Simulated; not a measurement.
# Mo4Al3BeB4, a composed functional: a self-consistent calculation at fixed positions

Program: an electronic-structure code (development build), plane waves with its own PAW datasets. The cell is a crystal's, with a point defect. It was generated, and needn't be a real material.

## Input

Lengths are in Å, energies in eV and positions fractional. Keys for the starting density, mixing and convergence are left out.

```yaml
crystal:
  lattice:
    - [3.137363, 0.014306, 0.025304]
    - [1.537537, -7.104646, 0.038386]
    - [-0.048875, 0.022832, -6.192995]
  atoms:
    - { symbol: Mo, position: [0.092518, 0.829893, 0.369144] }
    - { symbol: Mo, position: [0.088709, 0.821186, 0.87006] }
    - { symbol: Mo, position: [0.910724, 0.17537, 0.140061] }
    - { symbol: Mo, position: [0.921319, 0.185777, 0.62029] }
    - { symbol: Al, position: [0.301482, 0.399468, 0.361239] }
    - { symbol: Be, position: [0.298391, 0.40325, 0.877514] }
    - { symbol: Al, position: [0.712032, 0.604592, 0.117853] }
    - { symbol: Al, position: [0.6486, 0.606446, 0.616135] }
    - { symbol: B, position: [0.462434, 0.06288, 0.394485] }
    - { symbol: B, position: [0.466742, 0.072961, 0.864233] }
    - { symbol: B, position: [0.564274, 0.918185, 0.129544] }
    - { symbol: B, position: [0.564911, 0.915443, 0.624108] }
kpoints:
  mp_grid: { grid: [6, 3, 3], shift: [0.0, 0.0, 0.0] }
magnetization:
  spin_polarized: false
scf:
  occupations: { method: fermi_dirac, width: 0.0201 }
  lower_state_search: "off"
hamiltonian:
  pseudopotentials: { kind: paw }
  xc: { exchange: r2scan, correlation: pbesol }
basis:
  ecutwfc: 500
```

## Result

- Free energy: -22252.5951 eV per cell, -1854.3829 eV per atom (its zero depends on the PAW datasets)
- Energy extrapolated to zero smearing: -22252.5934 eV per cell
- Valence electrons: 79
- k-points at the start of the run: 28
- Spin: not polarised

Electrons near each atom are the smooth valence density's integral over a sphere (radii in Å: Mo 1.40, Al 1.40, Be 1.31, B 1.15). The spheres may overlap, only waves up to 11 Å⁻¹ are summed, and the values aren't ionic charges.

| Atom | Electrons |
|---|---|
| Mo 1 | 13.15 |
| Mo 2 | 13.02 |
| Mo 3 | 12.87 |
| Mo 4 | 12.91 |
| Al 5 | 2.54 |
| Be 6 | 1.78 |
| Al 7 | 2.48 |
| Al 8 | 2.48 |
| B 9 | 3.39 |
| B 10 | 3.11 |
| B 11 | 3.25 |
| B 12 | 3.37 |

Long-wave Fourier components of the smooth valence density, as its integral over the cell times exp(-iG·r), in electrons:

| h k l | d, Å | Re | Im |
|---|---|---|---|
| 0 1 0 | 7.111 | 24.4 | 0.55 |
| 0 0 1 | 6.192 | -1.71 | -1.35 |
| 0 1 -1 | 4.687 | 0.26 | 2.20 |
| 0 1 1 | 4.653 | -1.37 | 0.60 |
| 0 2 0 | 3.556 | -17.2 | 1.15 |
| 0 0 2 | 3.096 | -2.02 | 0.14 |
| 0 2 -1 | 3.093 | 0.66 | 0.47 |
| 0 2 1 | 3.074 | 0.02 | -0.80 |
| 1 0 0 | 3.069 | 20.8 | -0.18 |
| 1 1 0 | 3.058 | 20.4 | -0.75 |
| 0 1 -2 | 2.846 | 21.9 | -0.58 |
| 0 1 2 | 2.831 | -23.4 | 0.50 |
| 1 0 -1 | 2.765 | -0.94 | 0.60 |
| 1 1 -1 | 2.760 | -0.01 | 2.58 |

This state isn't known to be the ground state.
